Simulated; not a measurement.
# GeBaAg2Se4, r2SCAN: a self-consistent calculation at fixed positions

Program: an electronic-structure code (development build), plane waves with its own PAW datasets. The cell is disordered. It was generated, and needn't be a real material.

## Input

Lengths are in Å, energies in eV and positions fractional. Keys for the starting density, mixing and convergence are left out.

```yaml
crystal:
  lattice:
    - [4.563211, -0.266152, -4.879267]
    - [-0.367746, 6.213757, -0.241957]
    - [2.09724, 0.047221, 5.488217]
  atoms:
    - { symbol: Ge, position: [0.929131, 0.015032, 0.336864] }
    - { symbol: Ba, position: [0.695733, 0.625942, 0.548361] }
    - { symbol: Ag, position: [0.60761, 0.208665, 0.893556] }
    - { symbol: Ag, position: [0.405309, 0.115467, 0.267771] }
    - { symbol: Se, position: [0.135128, 0.632583, 0.130389] }
    - { symbol: Se, position: [0.292987, 0.825757, 0.680961] }
    - { symbol: Se, position: [0.204635, 0.389966, 0.535312] }
    - { symbol: Se, position: [0.008108, 0.200105, 0.810482] }
kpoints:
  mp_grid: { grid: [3, 3, 4], shift: [0.5, 0.0, 0.0] }
magnetization:
  spin_polarized: false
scf:
  occupations: { method: fermi_dirac }
  lower_state_search: "off"
hamiltonian:
  pseudopotentials: { kind: paw }
  xc: r2scan
basis:
  ecutwfc: 500
```

## Result

- Free energy: -47388.6929 eV per cell, -5923.5866 eV per atom (its zero depends on the PAW datasets)
- Energy extrapolated to zero smearing: -47388.6211 eV per cell
- Valence electrons: 126
- k-points at the start of the run: 19
- Spin: not polarised

Electrons near each atom are the smooth valence density's integral over a sphere (radii in Å: Ge 1.40, Ba 1.40, Ag 1.40, Se 1.40). The spheres may overlap, only waves up to 11 Å⁻¹ are summed, and the values aren't ionic charges.

| Atom | Electrons |
|---|---|
| Ge 1 | 12.57 |
| Ba 2 | 7.29 |
| Ag 3 | 17.89 |
| Ag 4 | 17.83 |
| Se 5 | 14.81 |
| Se 6 | 14.87 |
| Se 7 | 14.84 |
| Se 8 | 14.87 |

Long-wave Fourier components of the smooth valence density, as the integral over the cell of the density times exp(-iG·r), in electrons:

| h k l | d, Å | Re | Im |
|---|---|---|---|
| 0 1 0 | 6.201 | 14.8 | -23.2 |
| 1 0 0 | 5.989 | 5.61 | -25.9 |
| 1 0 -1 | 5.276 | 2.00 | 12.4 |
| 0 0 1 | 5.264 | -6.13 | 3.99 |
| 1 -1 0 | 4.495 | -17.8 | 1.14 |
| 0 1 -1 | 4.182 | -4.51 | -2.00 |
| 1 1 0 | 4.142 | 2.97 | 13.7 |
| 1 1 -1 | 4.035 | -13.5 | -3.38 |
| 1 -1 -1 | 4.002 | -10.6 | -4.69 |
| 0 1 1 | 3.863 | 8.67 | -13.9 |
| 2 0 -1 | 3.306 | 1.39 | -9.19 |
| 1 0 1 | 3.297 | -6.25 | 10.3 |
| 0 2 0 | 3.100 | -14.6 | -22.3 |
| 1 -1 1 | 3.033 | -33.1 | -17.2 |

This state isn't known to be the ground state.
